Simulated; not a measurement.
# LaRu2Si2, RPBE with spin-orbit coupling: a self-consistent calculation at fixed positions

Program: an electronic-structure code (development build), plane waves with its own PAW datasets. The cell is a known structure type with other elements put in, at an estimated volume. It was generated, and needn't be a real material.

## Input

Lengths are in Å, energies in eV and positions fractional. Keys for the starting density, mixing and convergence are left out.

```yaml
crystal:
  lattice:
    - [0.0, 4.240489, 0.0]
    - [4.240489, 0.0, 0.0]
    - [2.120245, 2.120245, -4.82457]
  atoms:
    - { symbol: La, position: [0.0, 0.0, 0.0] }
    - { symbol: Ru, position: [0.75, 0.25, 0.5] }
    - { symbol: Ru, position: [0.25, 0.75, 0.5] }
    - { symbol: Si, position: [0.354, 0.354, 0.292] }
    - { symbol: Si, position: [0.646, 0.646, 0.708] }
kpoints:
  mp_grid: { grid: [5, 5, 4], shift: [0.0, 0.0, 0.0] }
magnetization:
  noncollinear: true
  spin_orbit: true
scf:
  occupations: { method: fermi_dirac }
hamiltonian:
  pseudopotentials: { kind: paw_fr }
  xc: rpbe
basis:
  ecutwfc: 420
```

## Result

- Free energy: -19322.0431 eV per cell, -3864.4086 eV per atom (its zero depends on the PAW datasets)
- Energy extrapolated to zero smearing: -19322.0077 eV per cell
- Valence electrons: 51
- k-points at the start of the run: 33
- Spin: spinor wavefunctions, with every site's spin moment under 0.01 μB

Electrons near each atom are the smooth valence density's integral over a sphere (radii in Å: La 1.40, Ru 1.40, Si 1.40). The spheres may overlap, only waves up to 11 Å⁻¹ are summed, and the values aren't ionic charges.

| Atom | Electrons |
|---|---|
| La 1 | 8.25 |
| Ru 2 | 15.55 |
| Ru 3 | 15.55 |
| Si 4 | 4.01 |
| Si 5 | 4.01 |

Long-wave Fourier components of the smooth valence density, as its integral over the cell times exp(-iG·r), in electrons:

| h k l | d, Å | Re | Im |
|---|---|---|---|
| 0 0 1 | 4.825 | -20.3 | 0.00 |
| 0 1 1 | 3.882 | 3.50 | 0.00 |
| 1 0 0 | 3.882 | 3.50 | 0.00 |
| 1 0 1 | 3.882 | 3.50 | 0.00 |
| 0 1 0 | 3.882 | 3.50 | 0.00 |
| 1 1 1 | 2.998 | -13.2 | 0.00 |
| 1 -1 0 | 2.998 | -13.2 | 0.00 |
| 0 1 2 | 2.563 | 4.08 | 0.00 |
| 0 1 -1 | 2.563 | 4.09 | 0.00 |
| 1 0 2 | 2.563 | 4.08 | 0.00 |
| 1 0 -1 | 2.563 | 4.09 | 0.00 |
| 1 1 0 | 2.547 | 18.8 | 0.00 |
| 1 1 2 | 2.547 | 18.8 | 0.00 |
| 1 -1 1 | 2.547 | 18.8 | 0.00 |

This state isn't known to be the ground state.
